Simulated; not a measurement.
# Pb2Te, r2SCAN: a self-consistent calculation at fixed positions

Program: an electronic-structure code (development build), plane waves with its own PAW datasets. The cell is a known structure type with other elements put in, at an estimated volume. It was generated, and needn't be a real material.

## Input

Lengths are in Å, energies in eV and positions fractional. Keys for the starting density, mixing and convergence are left out.

```yaml
crystal:
  lattice:
    - [0.0, 3.827699, 3.827699]
    - [3.827699, 0.0, 3.827699]
    - [3.827699, 3.827699, 0.0]
  atoms:
    - { symbol: Pb, position: [0.25, 0.25, 0.25] }
    - { symbol: Pb, position: [0.75, 0.75, 0.75] }
    - { symbol: Te, position: [0.0, 0.0, 0.0] }
kpoints:
  mp_grid: { grid: [4, 4, 4], shift: [0.0, 0.0, 0.0] }
magnetization:
  spin_polarized: false
scf:
  occupations: { method: cold, width: 0.0348 }
  lower_state_search: "off"
hamiltonian:
  pseudopotentials: { kind: paw }
  xc: r2scan
basis:
  ecutwfc: 500
```

## Result

- Free energy: -30836.2387 eV per cell, -10278.7462 eV per atom (its zero depends on the PAW datasets)
- Energy extrapolated to zero smearing: -30836.2384 eV per cell
- Valence electrons: 44
- k-points at the start of the run: 8
- Spin: not polarised

Electrons near each atom are the smooth valence density's integral over a sphere (radii in Å: Pb 1.40, Te 1.40). The spheres may overlap, only waves up to 11 Å⁻¹ are summed, and the values aren't ionic charges.

| Atom | Electrons |
|---|---|
| Pb 1 | 11.89 |
| Pb 2 | 11.89 |
| Te 3 | 14.03 |

Long-wave Fourier components of the smooth valence density, as its integral over the cell times exp(-iG·r), in electrons:

| h k l | d, Å | Re | Im |
|---|---|---|---|
| 1 1 1 | 4.420 | 12.2 | 0.00 |
| 0 0 1 | 4.420 | 12.2 | 0.00 |
| 0 1 0 | 4.420 | 12.2 | 0.00 |
| 1 0 0 | 4.420 | 12.2 | 0.00 |
| 0 1 1 | 3.828 | -7.15 | 0.00 |
| 1 0 1 | 3.828 | -7.15 | 0.00 |
| 1 1 0 | 3.828 | -7.15 | 0.00 |
| 1 2 1 | 2.707 | 21.8 | 0.00 |
| 2 1 1 | 2.707 | 21.8 | 0.00 |
| 0 1 -1 | 2.707 | 21.8 | 0.00 |
| 1 0 -1 | 2.707 | 21.8 | 0.00 |
| 1 1 2 | 2.707 | 21.8 | 0.00 |
| 1 -1 0 | 2.707 | 21.8 | 0.00 |
| 2 2 1 | 2.308 | 7.09 | 0.00 |

This state isn't known to be the ground state.
